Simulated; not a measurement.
# Os4S8, PBE with spin-orbit coupling: a self-consistent calculation at fixed positions

Program: an electronic-structure code (development build), plane waves with its own PAW datasets. The cell is strained, with displaced atoms. It was generated, and needn't be a real material.

## Input

Lengths are in Å, energies in eV and positions fractional. Keys for the starting density, mixing and convergence are left out.

```yaml
crystal:
  lattice:
    - [5.841323, 0.088974, -0.01318]
    - [0.088974, 5.640416, -0.026347]
    - [-0.01318, -0.026347, 5.798141]
  atoms:
    - { symbol: Os, position: [0.008499, 0.987314, 0.009089] }
    - { symbol: Os, position: [0.515172, 0.035443, 0.544145] }
    - { symbol: Os, position: [0.48435, 0.525129, 0.9677] }
    - { symbol: Os, position: [0.991925, 0.565938, 0.482681] }
    - { symbol: S, position: [0.373917, 0.438603, 0.389767] }
    - { symbol: S, position: [0.07028, 0.560068, 0.848986] }
    - { symbol: S, position: [0.909171, 0.14361, 0.57259] }
    - { symbol: S, position: [0.612757, 0.854255, 0.144349] }
    - { symbol: S, position: [0.60159, 0.651189, 0.601717] }
    - { symbol: S, position: [0.877001, 0.42875, 0.107466] }
    - { symbol: S, position: [0.149834, 0.897791, 0.406132] }
    - { symbol: S, position: [0.383524, 0.112072, 0.84274] }
kpoints:
  mp_grid: { grid: [3, 3, 3], shift: [0.5, 0.0, 0.5] }
magnetization:
  noncollinear: true
  spin_orbit: true
scf:
  occupations: { method: fermi_dirac }
hamiltonian:
  pseudopotentials: { kind: paw_fr }
  xc: pbe
basis:
  ecutwfc: 420
```

## Result

- Free energy: -52868.7053 eV per cell, -4405.7254 eV per atom (its zero depends on the PAW datasets)
- Energy extrapolated to zero smearing: -52868.6577 eV per cell
- Valence electrons: 112
- k-points at the start of the run: 14
- Spin: spinor wavefunctions, with every site's spin moment under 0.01 μB

Electrons near each atom are the smooth valence density's integral over a sphere (radii in Å: Os 1.40, S 1.32). The spheres may overlap, only waves up to 11 Å⁻¹ are summed, and the values aren't ionic charges.

| Atom | Electrons |
|---|---|
| Os 1 | 14.59 |
| Os 2 | 15.54 |
| Os 3 | 14.96 |
| Os 4 | 15.40 |
| S 5 | 5.51 |
| S 6 | 5.85 |
| S 7 | 5.51 |
| S 8 | 5.50 |
| S 9 | 5.79 |
| S 10 | 5.63 |
| S 11 | 5.80 |
| S 12 | 6.09 |

Long-wave Fourier components of the smooth valence density, as the integral over the cell of the density times exp(-iG·r), in electrons:

| h k l | d, Å | Re | Im |
|---|---|---|---|
| 1 0 0 | 5.839 | 0.24 | -0.68 |
| 0 0 1 | 5.798 | -3.16 | 4.60 |
| 0 1 0 | 5.638 | -1.48 | 7.19 |
| 1 0 -1 | 4.123 | -1.06 | 5.26 |
| 1 1 0 | 4.120 | -1.54 | 3.17 |
| 1 0 1 | 4.105 | 1.63 | -7.61 |
| 0 1 -1 | 4.061 | -4.73 | -1.40 |
| 0 1 1 | 4.024 | 1.22 | 1.40 |
| 1 -1 0 | 3.995 | 0.55 | -3.52 |
| 1 1 -1 | 3.374 | 28.1 | -3.94 |
| 1 1 1 | 3.343 | 26.3 | -8.87 |
| 1 -1 1 | 3.295 | 29.6 | 3.11 |
| 1 -1 -1 | 3.284 | 28.2 | 5.96 |
| 2 0 0 | 2.920 | 38.1 | 0.51 |

This state isn't known to be the ground state.
